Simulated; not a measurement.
# Li2ZrPdO6, a composed functional: a self-consistent calculation at fixed positions

Program: an electronic-structure code (development build), plane waves with its own PAW datasets. The cell is a known structure type with other elements put in, at an estimated volume. It was generated, and needn't be a real material.

## Input

Lengths are in Å, energies in eV and positions fractional. Keys for the starting density, mixing and convergence are left out.

```yaml
crystal:
  lattice:
    - [4.900213, 0.0, 0.0]
    - [-2.450106, 4.243715, 0.0]
    - [-2.450106, 1.414572, 4.373118]
  atoms:
    - { symbol: Li, position: [0.29, 0.71, 0.87] }
    - { symbol: Li, position: [0.76, 0.24, 0.28] }
    - { symbol: Zr, position: [0.993, 0.007, 0.979] }
    - { symbol: Pd, position: [0.5, 0.5, 0.5] }
    - { symbol: O, position: [0.126, 0.278, 0.231] }
    - { symbol: O, position: [0.722, 0.617, 0.231] }
    - { symbol: O, position: [0.383, 0.874, 0.231] }
    - { symbol: O, position: [0.228, 0.386, 0.728] }
    - { symbol: O, position: [0.614, 0.114, 0.728] }
    - { symbol: O, position: [0.886, 0.772, 0.728] }
kpoints:
  mp_grid: { grid: [5, 5, 4], shift: [0.0, 0.0, 0.0] }
magnetization:
  spin_polarized: false
scf:
  occupations: { method: methfessel_paxton, width: 0.1175 }
  lower_state_search: "off"
hamiltonian:
  pseudopotentials: { kind: paw }
  xc: { exchange: { rpw86: 0.61, b88: 0.39 }, correlation: lda }
basis:
  ecutwfc: 420
```

## Result

- Free energy: -15206.6452 eV per cell, -1520.6645 eV per atom (its zero depends on the PAW datasets)
- Energy extrapolated to zero smearing: -15206.6430 eV per cell
- Valence electrons: 72
- k-points at the start of the run: 51
- Spin: not polarised

Electrons near each atom are the smooth valence density's integral over a sphere (radii in Å: Li 1.40, Zr 1.40, Pd 1.40, O 0.95). The spheres may overlap, only waves up to 11 Å⁻¹ are summed, and the values aren't ionic charges.

| Atom | Electrons |
|---|---|
| Li 1 | 4.14 |
| Li 2 | 4.17 |
| Zr 3 | 11.73 |
| Pd 4 | 18.62 |
| O 5 | 5.83 |
| O 6 | 5.83 |
| O 7 | 5.83 |
| O 8 | 5.85 |
| O 9 | 5.85 |
| O 10 | 5.85 |

Long-wave Fourier components of the smooth valence density, as its integral over the cell times exp(-iG·r), in electrons:

| h k l | d, Å | Re | Im |
|---|---|---|---|
| 0 0 1 | 4.373 | -5.13 | 0.45 |
| 0 1 0 | 4.038 | -6.59 | 0.01 |
| 1 0 0 | 4.038 | -6.59 | -0.01 |
| 1 -1 -1 | 4.038 | -6.59 | 0.01 |
| 1 0 -1 | 3.563 | 19.1 | -4.04 |
| 1 -1 0 | 3.563 | 19.1 | 4.05 |
| 0 1 1 | 3.563 | 19.1 | 4.04 |
| 0 1 -1 | 2.595 | 14.5 | 0.01 |
| 1 0 1 | 2.595 | 14.5 | -0.01 |
| 1 -1 -2 | 2.595 | 14.5 | 0.01 |
| 1 1 0 | 2.450 | 6.44 | 0.26 |
| 1 -2 -1 | 2.450 | 6.44 | 0.26 |
| 2 -1 -1 | 2.450 | 6.44 | -0.26 |
| 0 1 2 | 2.232 | -5.40 | 1.74 |

This state isn't known to be the ground state.
